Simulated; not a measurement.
# Au3Ga3Mg3, r2SCAN: a self-consistent calculation at fixed positions

Program: an electronic-structure code (development build), plane waves with its own PAW datasets. The cell is strained, with displaced atoms. It was generated, and needn't be a real material.

## Input

Lengths are in Å, energies in eV and positions fractional. Keys for the starting density, mixing and convergence are left out.

```yaml
crystal:
  lattice:
    - [7.262137, -0.092217, 0.322712]
    - [-3.710931, 6.374896, -0.246669]
    - [0.147766, -0.045107, 3.373087]
  atoms:
    - { symbol: Au, position: [0.010049, 0.996735, 0.970906] }
    - { symbol: Au, position: [0.340351, 0.669413, 0.516767] }
    - { symbol: Au, position: [0.660401, 0.336523, 0.524444] }
    - { symbol: Ga, position: [0.294974, 0.015542, 0.519284] }
    - { symbol: Ga, position: [0.750531, 0.733461, 0.476884] }
    - { symbol: Ga, position: [0.021495, 0.280716, 0.514382] }
    - { symbol: Mg, position: [0.622004, 0.992088, 0.014624] }
    - { symbol: Mg, position: [0.381704, 0.37947, 0.993486] }
    - { symbol: Mg, position: [0.990125, 0.616596, 0.015983] }
kpoints:
  mp_grid: { grid: [3, 3, 5], shift: [0.0, 0.5, 0.5] }
magnetization:
  spin_polarized: false
scf:
  occupations: { method: fermi_dirac }
  lower_state_search: "off"
hamiltonian:
  pseudopotentials: { kind: paw }
  xc: r2scan
basis:
  ecutwfc: 500
```

## Result

- Free energy: -56643.9608 eV per cell, -6293.7734 eV per atom (its zero depends on the PAW datasets)
- Energy extrapolated to zero smearing: -56643.9245 eV per cell
- Valence electrons: 126
- k-points at the start of the run: 23
- Spin: not polarised

Electrons near each atom are the smooth valence density's integral over a sphere (radii in Å: Au 1.40, Ga 1.40, Mg 1.40). The spheres may overlap, only waves up to 11 Å⁻¹ are summed, and the values aren't ionic charges.

| Atom | Electrons |
|---|---|
| Au 1 | 18.23 |
| Au 2 | 18.00 |
| Au 3 | 18.04 |
| Ga 4 | 12.23 |
| Ga 5 | 12.19 |
| Ga 6 | 12.07 |
| Mg 7 | 8.97 |
| Mg 8 | 9.09 |
| Mg 9 | 9.04 |

Long-wave Fourier components of the smooth valence density, as its integral over the cell times exp(-iG·r), in electrons:

| h k l | d, Å | Re | Im |
|---|---|---|---|
| 1 -1 0 | 6.348 | 6.59 | -2.74 |
| 0 1 0 | 6.326 | 3.93 | -0.04 |
| 1 0 0 | 6.221 | 3.01 | -1.43 |
| 1 -2 0 | 3.682 | 18.0 | -3.81 |
| 2 -1 0 | 3.620 | 22.5 | 4.18 |
| 1 1 0 | 3.607 | 12.4 | -3.39 |
| 0 0 1 | 3.362 | -19.4 | 5.20 |
| 2 -2 0 | 3.174 | -4.27 | -2.41 |
| 0 2 0 | 3.163 | -0.28 | 1.51 |
| 2 0 0 | 3.110 | 1.49 | 1.98 |
| 1 -1 1 | 3.088 | 14.1 | 0.37 |
| 1 0 1 | 3.039 | 17.3 | 1.31 |
| 0 1 -1 | 3.001 | 10.2 | -0.36 |
| 0 1 1 | 2.938 | 16.5 | 2.27 |

This state isn't known to be the ground state.
